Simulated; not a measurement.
# I3Pd3Tl3, LDA: a self-consistent calculation at fixed positions

Program: an electronic-structure code (development build), plane waves with its own PAW datasets. The cell is a known structure type with other elements put in, at an estimated volume. It was generated, and needn't be a real material.

## Input

Lengths are in Å, energies in eV and positions fractional. Keys for the starting density, mixing and convergence are left out.

```yaml
crystal:
  lattice:
    - [4.18571653, 7.24987396, 0.0]
    - [-4.18571653, 7.24987396, 0.0]
    - [0.0, 0.0, 4.22855562]
  atoms:
    - { symbol: I, position: [0.585, 0.415, 0.5] }
    - { symbol: I, position: [0.415, 0.0, 0.5] }
    - { symbol: I, position: [0.0, 0.585, 0.5] }
    - { symbol: Pd, position: [0.0, 0.0, 0.5] }
    - { symbol: Pd, position: [0.3333, 0.3334, 0.0] }
    - { symbol: Pd, position: [0.6667, 0.6666, 0.0] }
    - { symbol: Tl, position: [0.245, 0.755, 0.0] }
    - { symbol: Tl, position: [0.755, 0.0, 0.0] }
    - { symbol: Tl, position: [0.0, 0.245, 0.0] }
kpoints:
  mp_grid: { grid: [3, 3, 4], shift: [0.0, 0.0, 0.0] }
magnetization:
  spin_polarized: false
scf:
  occupations: { method: fermi_dirac }
  lower_state_search: "off"
hamiltonian:
  pseudopotentials: { kind: paw }
  xc: lda
basis:
  ecutwfc: 420
```

## Result

- Free energy: -76039.9660 eV per cell, -8448.8851 eV per atom (its zero depends on the PAW datasets)
- Energy extrapolated to zero smearing: -76039.9095 eV per cell
- Valence electrons: 144
- k-points at the start of the run: 12
- Spin: not polarised

Electrons near each atom are the smooth valence density's integral over a sphere (radii in Å: I 1.40, Pd 1.40, Tl 1.40). The spheres may overlap, only waves up to 11 Å⁻¹ are summed, and the values aren't ionic charges.

| Atom | Electrons |
|---|---|
| I 1 | 14.97 |
| I 2 | 14.97 |
| I 3 | 14.97 |
| Pd 4 | 17.13 |
| Pd 5 | 16.94 |
| Pd 6 | 16.94 |
| Tl 7 | 11.19 |
| Tl 8 | 11.19 |
| Tl 9 | 11.19 |

Long-wave Fourier components of the smooth valence density, as its integral over the cell times exp(-iG·r), in electrons:

| h k l | d, Å | Re | Im |
|---|---|---|---|
| 1 0 0 | 7.250 | 1.07 | 0.00 |
| 1 1 0 | 7.250 | 1.07 | 0.00 |
| 0 1 0 | 7.250 | 1.06 | 0.00 |
| 0 0 1 | 4.229 | 3.46 | 0.00 |
| 2 1 0 | 4.186 | 18.6 | 6.45 |
| 1 -1 0 | 4.186 | 18.6 | -6.45 |
| 1 2 0 | 4.186 | 18.6 | -6.45 |
| 1 0 1 | 3.653 | -9.40 | 0.00 |
| 1 0 -1 | 3.653 | -9.40 | 0.00 |
| 1 1 1 | 3.653 | -9.40 | 0.00 |
| 1 1 -1 | 3.653 | -9.40 | 0.00 |
| 0 1 1 | 3.653 | -9.41 | 0.00 |
| 0 1 -1 | 3.653 | -9.41 | 0.00 |
| 2 0 0 | 3.625 | 14.7 | 0.00 |

This state isn't known to be the ground state.
